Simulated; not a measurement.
# Rh4Ga12, PBE: a self-consistent calculation at fixed positions

Program: an electronic-structure code (development build), plane waves with its own PAW datasets. The cell is a crystal's, with a point defect. It was generated, and needn't be a real material.

## Input

Lengths are in Å, energies in eV and positions fractional. Keys for the starting density, mixing and convergence are left out.

```yaml
crystal:
  lattice:
    - [6.560001, -0.09774, -0.057383]
    - [1.709743, -4.483211, -0.103733]
    - [0.075562, -0.164957, -8.797866]
  atoms:
    - { symbol: Rh, position: [0.110676, 0.507369, 0.645693] }
    - { symbol: Rh, position: [0.637324, 0.501868, 0.609902] }
    - { symbol: Rh, position: [0.365422, 0.487185, 0.136595] }
    - { symbol: Ga, position: [0.936272, 0.391329, 0.104701] }
    - { symbol: Ga, position: [0.368462, 0.685462, 0.484217] }
    - { symbol: Ga, position: [0.840901, 0.683931, 0.408431] }
    - { symbol: Ga, position: [0.141695, 0.331427, 0.932008] }
    - { symbol: Ga, position: [0.626898, 0.314968, 0.873668] }
    - { symbol: Ga, position: [0.499574, 0.121372, 0.633942] }
    - { symbol: Ga, position: [0.995593, 0.145807, 0.590386] }
    - { symbol: Ga, position: [0.047498, 0.94326, 0.15305] }
    - { symbol: Ga, position: [0.51721, 0.900591, 0.150183] }
    - { symbol: Ga, position: [0.33339, 0.683648, 0.833791] }
    - { symbol: Rh, position: [0.80688, 0.622362, 0.845271] }
    - { symbol: Ga, position: [0.201628, 0.210839, 0.310594] }
    - { symbol: Ga, position: [0.688191, 0.258985, 0.326933] }
kpoints:
  mp_grid: { grid: [3, 4, 2], shift: [0.0, 0.0, 0.0] }
magnetization:
  spin_polarized: false
scf:
  occupations: { method: fermi_dirac }
  lower_state_search: "off"
hamiltonian:
  pseudopotentials: { kind: paw }
  xc: pbe
basis:
  ecutwfc: 420
```

## Result

- Free energy: -71001.9588 eV per cell, -4437.6224 eV per atom (its zero depends on the PAW datasets)
- Energy extrapolated to zero smearing: -71001.8573 eV per cell
- Valence electrons: 224
- k-points at the start of the run: 14
- Spin: not polarised

Electrons near each atom are the smooth valence density's integral over a sphere (radii in Å: Rh 1.40, Ga 1.40). The spheres may overlap, only waves up to 11 Å⁻¹ are summed, and the values aren't ionic charges.

| Atom | Electrons |
|---|---|
| Rh 1 | 16.61 |
| Rh 2 | 17.12 |
| Rh 3 | 16.47 |
| Ga 4 | 13.09 |
| Ga 5 | 12.87 |
| Ga 6 | 12.14 |
| Ga 7 | 12.84 |
| Ga 8 | 12.70 |
| Ga 9 | 12.23 |
| Ga 10 | 12.38 |
| Ga 11 | 12.55 |
| Ga 12 | 12.03 |
| Ga 13 | 12.39 |
| Rh 14 | 16.63 |
| Ga 15 | 12.33 |
| Ga 16 | 12.13 |

Long-wave Fourier components of the smooth valence density, as the integral over the cell of the density times exp(-iG·r), in electrons:

| h k l | d, Å | Re | Im |
|---|---|---|---|
| 0 0 1 | 8.792 | -4.02 | 6.55 |
| 1 0 0 | 6.095 | -1.78 | -2.66 |
| 1 0 1 | 5.014 | -4.03 | -11.5 |
| 1 0 -1 | 5.004 | 12.4 | -4.26 |
| 1 1 0 | 4.470 | 0.58 | -14.6 |
| 0 1 0 | 4.455 | -46.5 | -14.4 |
| 0 0 2 | 4.396 | -6.24 | -22.0 |
| 1 1 1 | 4.050 | -6.39 | -1.53 |
| 0 1 1 | 4.037 | -10.0 | -28.3 |
| 1 1 -1 | 3.921 | -4.69 | 3.44 |
| 0 1 -1 | 3.914 | 0.47 | 22.0 |
| 1 0 2 | 3.569 | -11.6 | -1.01 |
| 1 0 -2 | 3.562 | 22.3 | 0.47 |
| 1 1 2 | 3.199 | 1.55 | -14.8 |

This state isn't known to be the ground state.
